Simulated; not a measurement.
# Sb2Mn2Eu, r2SCAN: a self-consistent calculation at fixed positions

Program: an electronic-structure code (development build), plane waves with its own PAW datasets. The cell is strained, with displaced atoms. It was generated, and needn't be a real material.

## Input

Lengths are in Å, energies in eV and positions fractional. Keys for the starting density, mixing and convergence are left out.

```yaml
crystal:
  lattice:
    - [4.54077, -0.122526, -0.022234]
    - [-2.376495, 3.958145, -0.012349]
    - [-0.037267, -0.045418, 7.643776]
  atoms:
    - { symbol: Sb, position: [0.331483, 0.66299, 0.263722] }
    - { symbol: Sb, position: [0.676017, 0.330848, 0.742267] }
    - { symbol: Mn, position: [0.34135, 0.669579, 0.617362] }
    - { symbol: Mn, position: [0.668743, 0.329481, 0.378558] }
    - { symbol: Eu, position: [0.993758, 0.004531, 0.002555] }
kpoints:
  mp_grid: { grid: [5, 5, 3], shift: [0.0, 0.5, 0.0] }
magnetization:
  spin_polarized: false
scf:
  occupations: { method: fermi_dirac }
  lower_state_search: standard
hamiltonian:
  pseudopotentials: { kind: paw }
  xc: r2scan
basis:
  ecutwfc: 500
```

## Result

- Free energy: -29576.6734 eV per cell, -5915.3347 eV per atom (its zero depends on the PAW datasets)
- Energy extrapolated to zero smearing: -29576.4540 eV per cell
- Valence electrons: 77
- k-points at the start of the run: 38
- Spin: not polarised

Electrons near each atom are the smooth valence density's integral over a sphere (radii in Å: Sb 1.40, Mn 1.40, Eu 1.40). The spheres may overlap, only waves up to 11 Å⁻¹ are summed, and the values aren't ionic charges.

| Atom | Electrons |
|---|---|
| Sb 1 | 13.23 |
| Sb 2 | 13.20 |
| Mn 3 | 14.11 |
| Mn 4 | 14.12 |
| Eu 5 | 14.64 |

Long-wave Fourier components of the smooth valence density, as its integral over the cell times exp(-iG·r), in electrons:

| h k l | d, Å | Re | Im |
|---|---|---|---|
| 0 0 1 | 7.643 | -7.26 | -0.47 |
| 1 -1 0 | 4.015 | -11.8 | 1.72 |
| 0 1 0 | 3.892 | -10.6 | -0.58 |
| 1 0 0 | 3.830 | -10.6 | 1.08 |
| 0 0 2 | 3.821 | -7.89 | 0.46 |
| 1 -1 -1 | 3.558 | 16.2 | 0.28 |
| 1 -1 1 | 3.550 | 23.6 | -0.42 |
| 0 1 -1 | 3.486 | 15.7 | -0.99 |
| 0 1 1 | 3.451 | 22.8 | -0.56 |
| 1 0 -1 | 3.444 | 24.0 | 0.72 |
| 1 0 1 | 3.404 | 15.4 | 0.56 |
| 1 -1 -2 | 2.772 | 1.87 | 1.91 |
| 1 -1 2 | 2.764 | 31.9 | -0.39 |
| 0 1 -2 | 2.744 | 1.23 | 1.01 |

This state isn't known to be the ground state.
